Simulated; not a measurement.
# In2Sm2Ag4, PBE: a self-consistent calculation at fixed positions

Program: an electronic-structure code (development build), plane waves with its own PAW datasets. The cell is strained, with displaced atoms. It was generated, and needn't be a real material.

## Input

Lengths are in Å, energies in eV and positions fractional. Keys for the starting density, mixing and convergence are left out.

```yaml
crystal:
  lattice:
    - [-3.448916, -0.02824, 3.495626]
    - [3.438378, -0.003524, 3.485089]
    - [0.024716, 6.931545, -0.031765]
  atoms:
    - { symbol: In, position: [0.989437, 0.012312, 0.99618] }
    - { symbol: In, position: [0.51291, 0.498282, 0.50132] }
    - { symbol: Sm, position: [0.023485, 0.021233, 0.500768] }
    - { symbol: Sm, position: [0.54984, 0.511915, 0.009509] }
    - { symbol: Ag, position: [0.013345, 0.497356, 0.239752] }
    - { symbol: Ag, position: [0.50666, 0.043984, 0.749353] }
    - { symbol: Ag, position: [0.003178, 0.505355, 0.747491] }
    - { symbol: Ag, position: [0.501097, 0.024118, 0.237185] }
kpoints:
  mp_grid: { grid: [4, 4, 3], shift: [0.5, 0.0, 0.5] }
magnetization:
  spin_polarized: false
scf:
  occupations: { method: fermi_dirac }
  lower_state_search: "off"
hamiltonian:
  pseudopotentials: { kind: paw }
  xc: pbe
basis:
  ecutwfc: 420
```

## Result

- Free energy: -58039.9659 eV per cell, -7254.9957 eV per atom (its zero depends on the PAW datasets)
- Energy extrapolated to zero smearing: -58039.1639 eV per cell
- Valence electrons: 134
- k-points at the start of the run: 24
- Spin: not polarised

Electrons near each atom are the smooth valence density's integral over a sphere (radii in Å: In 1.40, Sm 1.40, Ag 1.40). The spheres may overlap, only waves up to 11 Å⁻¹ are summed, and the values aren't ionic charges.

| Atom | Electrons |
|---|---|
| In 1 | 11.54 |
| In 2 | 11.51 |
| Sm 3 | 13.77 |
| Sm 4 | 13.83 |
| Ag 5 | 18.18 |
| Ag 6 | 18.17 |
| Ag 7 | 18.16 |
| Ag 8 | 18.17 |

Long-wave Fourier components of the smooth valence density, as its integral over the cell times exp(-iG·r), in electrons:

| h k l | d, Å | Re | Im |
|---|---|---|---|
| 0 0 1 | 6.931 | 2.16 | -0.30 |
| 1 0 0 | 4.910 | 0.43 | 2.64 |
| 0 1 0 | 4.895 | -0.90 | -8.19 |
| 1 0 -1 | 4.029 | -1.71 | 3.93 |
| 0 1 -1 | 4.001 | -3.79 | 0.98 |
| 0 1 1 | 3.996 | -1.48 | 1.94 |
| 1 0 1 | 3.985 | -4.22 | 5.64 |
| 1 1 0 | 3.490 | -19.1 | 1.03 |
| 0 0 2 | 3.466 | -18.6 | -5.57 |
| 1 -1 0 | 3.444 | -18.6 | -6.05 |
| 1 1 -1 | 3.129 | 0.12 | -0.44 |
| 1 1 1 | 3.106 | -3.94 | -0.03 |
| 1 -1 -1 | 3.093 | -4.39 | -0.07 |
| 1 -1 1 | 3.075 | 0.56 | -0.35 |

This state isn't known to be the ground state.
